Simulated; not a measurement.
# Ni2Sn2Th2, r2SCAN: a self-consistent calculation at fixed positions

Program: an electronic-structure code (development build), plane waves with its own PAW datasets. The cell is strained, with displaced atoms. It was generated, and needn't be a real material.

## Input

Lengths are in Å, energies in eV and positions fractional. Keys for the starting density, mixing and convergence are left out.

```yaml
crystal:
  lattice:
    - [-3.315919, 0.085793, 3.289381]
    - [3.317346, -0.001798, 3.290808]
    - [-0.087591, 6.384238, 0.083995]
  atoms:
    - { symbol: Ni, position: [0.994873, 0.001464, 0.988051] }
    - { symbol: Ni, position: [0.482081, 0.514947, 0.475205] }
    - { symbol: Sn, position: [0.979109, 0.468857, 0.253625] }
    - { symbol: Sn, position: [0.484356, 0.00144, 0.758139] }
    - { symbol: Th, position: [0.002388, 0.531604, 0.756809] }
    - { symbol: Th, position: [0.486803, 0.995317, 0.241833] }
kpoints:
  mp_grid: { grid: [4, 4, 3], shift: [0.5, 0.5, 0.5] }
magnetization:
  spin_polarized: false
scf:
  occupations: { method: fermi_dirac }
  lower_state_search: "off"
hamiltonian:
  pseudopotentials: { kind: paw }
  xc: r2scan
basis:
  ecutwfc: 500
```

## Result

- Free energy: -50260.9388 eV per cell, -8376.8231 eV per atom (its zero depends on the PAW datasets)
- Energy extrapolated to zero smearing: -50260.9328 eV per cell
- Valence electrons: 88
- k-points at the start of the run: 24
- Spin: not polarised

Electrons near each atom are the smooth valence density's integral over a sphere (radii in Å: Ni 1.38, Sn 1.40, Th 1.40). The spheres may overlap, only waves up to 11 Å⁻¹ are summed, and the values aren't ionic charges.

| Atom | Electrons |
|---|---|
| Ni 1 | 17.89 |
| Ni 2 | 17.80 |
| Sn 3 | 12.45 |
| Sn 4 | 12.45 |
| Th 5 | 8.58 |
| Th 6 | 8.60 |

Long-wave Fourier components of the smooth valence density, as its integral over the cell times exp(-iG·r), in electrons:

| h k l | d, Å | Re | Im |
|---|---|---|---|
| 0 0 1 | 6.381 | 1.36 | -1.37 |
| 0 1 0 | 4.673 | 0.43 | 0.78 |
| 1 0 0 | 4.668 | 0.06 | -1.64 |
| 1 0 1 | 3.836 | 30.8 | -2.56 |
| 0 1 -1 | 3.771 | 33.1 | -13.1 |
| 0 1 1 | 3.769 | 28.1 | 10.3 |
| 1 0 -1 | 3.702 | 27.3 | 6.84 |
| 1 -1 0 | 3.316 | 1.50 | 2.08 |
| 1 1 0 | 3.289 | 2.46 | -2.56 |
| 0 0 2 | 3.191 | 1.66 | 7.63 |
| 1 -1 1 | 2.975 | 2.08 | -3.29 |
| 1 1 1 | 2.955 | -3.50 | -1.30 |
| 1 -1 -1 | 2.910 | -2.36 | -1.36 |
| 1 1 -1 | 2.893 | 2.51 | 1.51 |

This state isn't known to be the ground state.
